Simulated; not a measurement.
# Zn4Cl4S4Cu4, a composed functional: a self-consistent calculation at fixed positions

Program: an electronic-structure code (development build), plane waves with its own PAW datasets. The cell is a known structure type with other elements put in, at an estimated volume. It was generated, and needn't be a real material.

## Input

Lengths are in Å, energies in eV and positions fractional. Keys for the starting density, mixing and convergence are left out.

```yaml
crystal:
  lattice:
    - [9.476437, 0.0, 0.0]
    - [0.0, 8.69516, 0.0]
    - [0.0, 0.0, 3.91784]
  atoms:
    - { symbol: Zn, position: [0.25, 0.22347, 0.5] }
    - { symbol: Zn, position: [0.75, 0.77653, 0.5] }
    - { symbol: Cl, position: [0.25, 0.9779, 0.0] }
    - { symbol: Cl, position: [0.75, 0.0221, 0.0] }
    - { symbol: Zn, position: [0.5, 0.5, 0.5] }
    - { symbol: Zn, position: [0.0, 0.5, 0.5] }
    - { symbol: S, position: [0.4852, 0.2428, 0.5] }
    - { symbol: S, position: [0.5148, 0.7572, 0.5] }
    - { symbol: S, position: [0.9852, 0.7572, 0.5] }
    - { symbol: S, position: [0.0148, 0.2428, 0.5] }
    - { symbol: Cl, position: [0.25, 0.5371, 0.0] }
    - { symbol: Cl, position: [0.75, 0.4629, 0.0] }
    - { symbol: Cu, position: [0.5758, 0.2064, 0.0] }
    - { symbol: Cu, position: [0.4242, 0.7936, 0.0] }
    - { symbol: Cu, position: [0.0758, 0.7936, 0.0] }
    - { symbol: Cu, position: [0.9242, 0.2064, 0.0] }
kpoints:
  mp_grid: { grid: [2, 2, 5], shift: [0.0, 0.5, 0.0] }
magnetization:
  spin_polarized: false
scf:
  occupations: { method: fermi_dirac }
  lower_state_search: "off"
hamiltonian:
  pseudopotentials: { kind: paw }
  xc: { exchange: pbe, correlation: lyp }
basis:
  ecutwfc: 420
```

## Result

- Free energy: -47724.5404 eV per cell, -2982.7838 eV per atom (its zero depends on the PAW datasets)
- Energy extrapolated to zero smearing: -47724.5399 eV per cell
- Valence electrons: 176
- k-points at the start of the run: 6
- Spin: not polarised

Electrons near each atom are the smooth valence density's integral over a sphere (radii in Å: Zn 1.40, Cl 1.28, S 1.32, Cu 1.40). The spheres may overlap, only waves up to 11 Å⁻¹ are summed, and the values aren't ionic charges.

| Atom | Electrons |
|---|---|
| Zn 1 | 11.23 |
| Zn 2 | 11.23 |
| Cl 3 | 6.27 |
| Cl 4 | 6.27 |
| Zn 5 | 11.19 |
| Zn 6 | 11.19 |
| S 7 | 5.63 |
| S 8 | 5.63 |
| S 9 | 5.63 |
| S 10 | 5.63 |
| Cl 11 | 6.18 |
| Cl 12 | 6.18 |
| Cu 13 | 18.81 |
| Cu 14 | 18.81 |
| Cu 15 | 18.81 |
| Cu 16 | 18.81 |

Long-wave Fourier components of the smooth valence density, as its integral over the cell times exp(-iG·r), in electrons:

| h k l | d, Å | Re | Im |
|---|---|---|---|
| 0 1 0 | 8.695 | 2.13 | 0.00 |
| 1 1 0 | 6.407 | 12.6 | 0.00 |
| 1 -1 0 | 6.407 | -12.6 | 0.00 |
| 2 0 0 | 4.738 | 34.8 | 0.00 |
| 0 2 0 | 4.348 | -52.7 | 0.00 |
| 2 1 0 | 4.161 | -11.6 | 0.00 |
| 2 -1 0 | 4.161 | -11.6 | 0.00 |
| 1 2 0 | 3.952 | 7.41 | 0.00 |
| 1 -2 0 | 3.952 | -7.41 | 0.00 |
| 0 0 1 | 3.918 | 30.3 | 0.00 |
| 0 1 1 | 3.572 | 31.6 | 0.00 |
| 0 1 -1 | 3.572 | 31.6 | 0.00 |
| 1 1 1 | 3.342 | 48.4 | 0.00 |
| 1 1 -1 | 3.342 | 48.4 | 0.00 |

This state isn't known to be the ground state.
